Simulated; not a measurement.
# Au, a composed functional: a self-consistent calculation at fixed positions

Program: an electronic-structure code (development build), plane waves with its own PAW datasets. The system is an isolated atom, molecule or cluster in a periodic box.

## Input

Lengths are in Å, energies in eV and positions fractional. Keys for the starting density, mixing and convergence are left out.

```yaml
crystal:
  lattice:
    - [10.164511, 0.0, 0.0]
    - [0.0, 10.164511, 0.0]
    - [0.0, 0.0, 10.164511]
  atoms:
    - { symbol: Au, position: [0.5, 0.5, 0.5], spin: 1.0 }
kpoints:
  mp_grid: { grid: [1, 1, 1], shift: [0.0, 0.0, 0.0] }
magnetization:
  spin_polarized: true
scf:
  occupations: { method: cold, width: 0.1079 }
hamiltonian:
  pseudopotentials: { kind: paw }
  xc: { exchange: r2scan, correlation: pbe }
basis:
  ecutwfc: 500
```

## Result

- Free energy: -13158.0893 eV per cell, -13158.0893 eV per atom (its zero depends on the PAW datasets)
- Energy extrapolated to zero smearing: -13158.0893 eV per cell
- Valence electrons: 19
- k-points at the start of the run: 1
- Spin: collinear
- Total spin moment of the cell: about 1.0 μB

Electrons near each atom are the smooth valence density's integral over a sphere (radii in Å: Au 1.40). The spheres may overlap, only waves up to 11 Å⁻¹ are summed, and the values aren't ionic charges. The spin moments are the program's own, from other spheres that don't overlap.

| Atom | Electrons | Spin moment, μB |
|---|---|---|
| Au 1 | 17.61 | 1.00 |

Long-wave Fourier components of the smooth valence density, as its integral over the cell times exp(-iG·r), in electrons:

| h k l | d, Å | Re | Im |
|---|---|---|---|
| 0 0 1 | 10.165 | -18.1 | 0.00 |
| 0 1 0 | 10.165 | -18.1 | 0.00 |
| 1 0 0 | 10.165 | -18.1 | 0.00 |
| 0 1 1 | 7.187 | 17.3 | 0.00 |
| 0 1 -1 | 7.187 | 17.3 | 0.00 |
| 1 0 1 | 7.187 | 17.3 | 0.00 |
| 1 0 -1 | 7.187 | 17.3 | 0.00 |
| 1 1 0 | 7.187 | 17.3 | 0.00 |
| 1 -1 0 | 7.187 | 17.3 | 0.00 |
| 1 1 1 | 5.869 | -16.6 | 0.00 |
| 1 1 -1 | 5.869 | -16.6 | 0.00 |
| 1 -1 1 | 5.869 | -16.6 | 0.00 |
| 1 -1 -1 | 5.869 | -16.6 | 0.00 |
| 0 0 2 | 5.082 | 15.9 | 0.00 |

This state isn't known to be the ground state.
